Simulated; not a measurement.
# HgCe, a composed functional: a self-consistent calculation at fixed positions

Program: an electronic-structure code (development build), plane waves with its own PAW datasets. The cell is a known structure type with other elements put in, at an estimated volume. It was generated, and needn't be a real material.

## Input

Lengths are in Å, energies in eV and positions fractional. Keys for the starting density, mixing and convergence are left out.

```yaml
crystal:
  lattice:
    - [0.0, 2.95264, 2.95264]
    - [2.95264, 0.0, 2.95264]
    - [2.95264, 2.95264, 0.0]
  atoms:
    - { symbol: Hg, position: [0.5, 0.5, 0.5] }
    - { symbol: Ce, position: [0.0, 0.0, 0.0] }
kpoints:
  mp_grid: { grid: [3, 3, 3], shift: [0, 0, 0] }
magnetization:
  spin_polarized: false
scf:
  occupations: { method: fermi_dirac }
hamiltonian:
  pseudopotentials: { kind: paw }
  xc:
    exchange: pbe
    correlation: pbe
    exx: { coeff: 0.416, omega: 0.129 }
basis:
  ecutwfc: 420
```

## Result

The hybrid ran on the mesh above. Its free energy and density were then corrected to a 5×5×5 mesh, by adding the change that a PBE run showed between the two meshes.

- Free energy: -20398.9165 eV per cell, -10199.4582 eV per atom (its zero depends on the PAW datasets)
- Valence electrons: 32
- k-points at the start of the run: 4
- Spin: not polarised

Electrons near each atom are the smooth valence density's integral over a sphere (radii in Å: Hg 1.40, Ce 1.40). The spheres may overlap, only waves up to 11 Å⁻¹ are summed, and the values aren't ionic charges.

| Atom | Electrons |
|---|---|
| Hg 1 | 18.93 |
| Ce 2 | 9.21 |

Long-wave Fourier components of the smooth valence density, as its integral over the cell times exp(-iG·r), in electrons:

| h k l | d, Å | Re | Im |
|---|---|---|---|
| 0 0 1 | 3.409 | -8.45 | 0.00 |
| 0 1 0 | 3.409 | -8.45 | 0.00 |
| 1 0 0 | 3.409 | -8.45 | 0.00 |
| 1 1 1 | 3.409 | -8.45 | 0.00 |
| 0 1 1 | 2.953 | 16.4 | 0.00 |
| 1 0 1 | 2.953 | 16.4 | 0.00 |
| 1 1 0 | 2.953 | 16.4 | 0.00 |
| 0 1 -1 | 2.088 | 9.87 | 0.00 |
| 1 0 -1 | 2.088 | 9.87 | 0.00 |
| 1 1 2 | 2.088 | 9.87 | 0.00 |
| 1 -1 0 | 2.088 | 9.87 | 0.00 |
| 1 2 1 | 2.088 | 9.87 | 0.00 |
| 2 1 1 | 2.088 | 9.87 | 0.00 |
| 0 1 2 | 1.780 | -5.66 | 0.00 |

This state isn't known to be the ground state.
